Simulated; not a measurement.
# Cs4S6, a composed functional: a self-consistent calculation at fixed positions

Program: an electronic-structure code (development build), plane waves with its own PAW datasets. The cell is a known structure type with other elements put in, at an estimated volume. It was generated, and needn't be a real material.

## Input

Lengths are in Å, energies in eV and positions fractional. Keys for the starting density, mixing and convergence are left out.

```yaml
crystal:
  lattice:
    - [3.864348, 5.499283, 0.0]
    - [3.864348, -5.499283, 0.0]
    - [0.0, 0.0, -7.986159]
  atoms:
    - { symbol: Cs, position: [0.5735, 0.4265, 0.3256] }
    - { symbol: Cs, position: [0.4265, 0.5735, 0.8256] }
    - { symbol: Cs, position: [0.0987, 0.9013, 0.0452] }
    - { symbol: Cs, position: [0.9013, 0.0987, 0.5452] }
    - { symbol: S, position: [0.7895, 0.2105, 0.0] }
    - { symbol: S, position: [0.2105, 0.7895, 0.5] }
    - { symbol: S, position: [0.0644, 0.397, 0.1651] }
    - { symbol: S, position: [0.9356, 0.603, 0.6651] }
    - { symbol: S, position: [0.603, 0.9356, 0.1651] }
    - { symbol: S, position: [0.397, 0.0644, 0.6651] }
kpoints:
  mp_grid: { grid: [3, 3, 3], shift: [0.5, 0.5, 0.0] }
magnetization:
  spin_polarized: false
scf:
  occupations: { method: fermi_dirac }
  lower_state_search: "off"
hamiltonian:
  pseudopotentials: { kind: paw }
  xc: { exchange: { pbe: 0.42, rpbe: 0.58 }, correlation: lda }
basis:
  ecutwfc: 420
```

## Result

- Free energy: -28492.0294 eV per cell, -2849.2029 eV per atom (its zero depends on the PAW datasets)
- Energy extrapolated to zero smearing: -28492.0283 eV per cell
- Valence electrons: 72
- k-points at the start of the run: 8
- Spin: not polarised

Electrons near each atom are the smooth valence density's integral over a sphere (radii in Å: Cs 1.40, S 1.32). The spheres may overlap, only waves up to 11 Å⁻¹ are summed, and the values aren't ionic charges.

| Atom | Electrons |
|---|---|
| Cs 1 | 6.72 |
| Cs 2 | 6.72 |
| Cs 3 | 6.73 |
| Cs 4 | 6.73 |
| S 5 | 5.22 |
| S 6 | 5.22 |
| S 7 | 5.26 |
| S 8 | 5.26 |
| S 9 | 5.26 |
| S 10 | 5.26 |

Long-wave Fourier components of the smooth valence density, as its integral over the cell times exp(-iG·r), in electrons:

| h k l | d, Å | Re | Im |
|---|---|---|---|
| 0 1 0 | 6.324 | 2.70 | 0.00 |
| 1 0 0 | 6.324 | 2.70 | 0.00 |
| 1 -1 0 | 5.499 | -6.32 | 0.00 |
| 0 1 1 | 4.958 | -4.33 | -0.61 |
| 0 1 -1 | 4.958 | 4.33 | -0.61 |
| 1 0 1 | 4.958 | 4.33 | 0.61 |
| 1 0 -1 | 4.958 | -4.33 | 0.61 |
| 1 -1 1 | 4.529 | 2.40 | 5.75 |
| 1 -1 -1 | 4.529 | -2.40 | 5.75 |
| 0 0 2 | 3.993 | 2.46 | -11.0 |
| 1 1 0 | 3.864 | 10.5 | 0.00 |
| 0 1 2 | 3.376 | 9.98 | -9.22 |
| 0 1 -2 | 3.376 | 9.98 | 9.22 |
| 1 0 2 | 3.376 | 9.98 | -9.22 |

This state isn't known to be the ground state.
